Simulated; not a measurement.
# Zn2V4O8, r2SCAN: a self-consistent calculation at fixed positions

Program: an electronic-structure code (development build), plane waves with its own PAW datasets. The cell is disordered. It was generated, and needn't be a real material.

## Input

Lengths are in Å, energies in eV and positions fractional. Keys for the starting density, mixing and convergence are left out.

```yaml
crystal:
  lattice:
    - [5.3665, -0.032059, 0.717902]
    - [0.332546, 5.527977, -0.010652]
    - [0.925652, -0.090017, 5.442426]
  atoms:
    - { symbol: Zn, position: [0.034514, 0.24187, 0.772846] }
    - { symbol: Zn, position: [0.337561, 0.949344, 0.477691] }
    - { symbol: V, position: [0.581044, 0.783213, 0.802791] }
    - { symbol: V, position: [0.747525, 0.654754, 0.249341] }
    - { symbol: V, position: [0.128897, 0.268293, 0.225206] }
    - { symbol: V, position: [0.616754, 0.278725, 0.611729] }
    - { symbol: O, position: [0.244342, 0.704919, 0.231176] }
    - { symbol: O, position: [0.803145, 0.00071, 0.017419] }
    - { symbol: O, position: [0.005156, 0.645266, 0.62373] }
    - { symbol: O, position: [0.079172, 0.797409, 0.89196] }
    - { symbol: O, position: [0.332736, 0.571716, 0.493266] }
    - { symbol: O, position: [0.611, 0.36978, 0.020331] }
    - { symbol: O, position: [0.93873, 0.943106, 0.529699] }
    - { symbol: O, position: [0.259212, 0.525298, 0.816751] }
kpoints:
  mp_grid: { grid: [4, 3, 4], shift: [0.0, 0.5, 0.5] }
magnetization:
  spin_polarized: false
scf:
  occupations: { method: fermi_dirac }
  lower_state_search: "off"
hamiltonian:
  pseudopotentials: { kind: paw }
  xc: r2scan
basis:
  ecutwfc: 500
```

## Result

- Free energy: -22841.5673 eV per cell, -1631.5405 eV per atom (its zero depends on the PAW datasets)
- Energy extrapolated to zero smearing: -22841.3770 eV per cell
- Valence electrons: 124
- k-points at the start of the run: 24
- Spin: not polarised

Electrons near each atom are the smooth valence density's integral over a sphere (radii in Å: Zn 1.40, V 1.40, O 0.95). The spheres may overlap, only waves up to 11 Å⁻¹ are summed, and the values aren't ionic charges.

| Atom | Electrons |
|---|---|
| Zn 1 | 11.42 |
| Zn 2 | 11.67 |
| V 3 | 11.78 |
| V 4 | 11.73 |
| V 5 | 11.60 |
| V 6 | 11.81 |
| O 7 | 5.49 |
| O 8 | 5.52 |
| O 9 | 5.48 |
| O 10 | 5.45 |
| O 11 | 5.55 |
| O 12 | 5.49 |
| O 13 | 5.55 |
| O 14 | 5.59 |

Long-wave Fourier components of the smooth valence density, as the integral over the cell of the density times exp(-iG·r), in electrons:

| h k l | d, Å | Re | Im |
|---|---|---|---|
| 0 1 0 | 5.528 | -3.36 | 6.65 |
| 0 0 1 | 5.271 | -8.69 | 10.7 |
| 1 0 0 | 5.161 | 4.38 | -2.99 |
| 1 0 1 | 4.401 | 2.09 | 7.05 |
| 1 1 0 | 3.888 | 2.72 | -6.08 |
| 0 1 -1 | 3.864 | -7.83 | -4.38 |
| 0 1 1 | 3.768 | -1.46 | 2.07 |
| 1 -1 0 | 3.667 | 4.70 | 8.07 |
| 1 1 1 | 3.492 | -9.50 | 10.0 |
| 1 -1 1 | 3.396 | 1.64 | 4.54 |
| 1 0 -1 | 3.237 | 7.94 | 10.2 |
| 1 1 -1 | 2.859 | 4.86 | -5.67 |
| 0 2 0 | 2.764 | -20.5 | 2.92 |
| 1 -1 -1 | 2.732 | 16.0 | 17.8 |

This state isn't known to be the ground state.
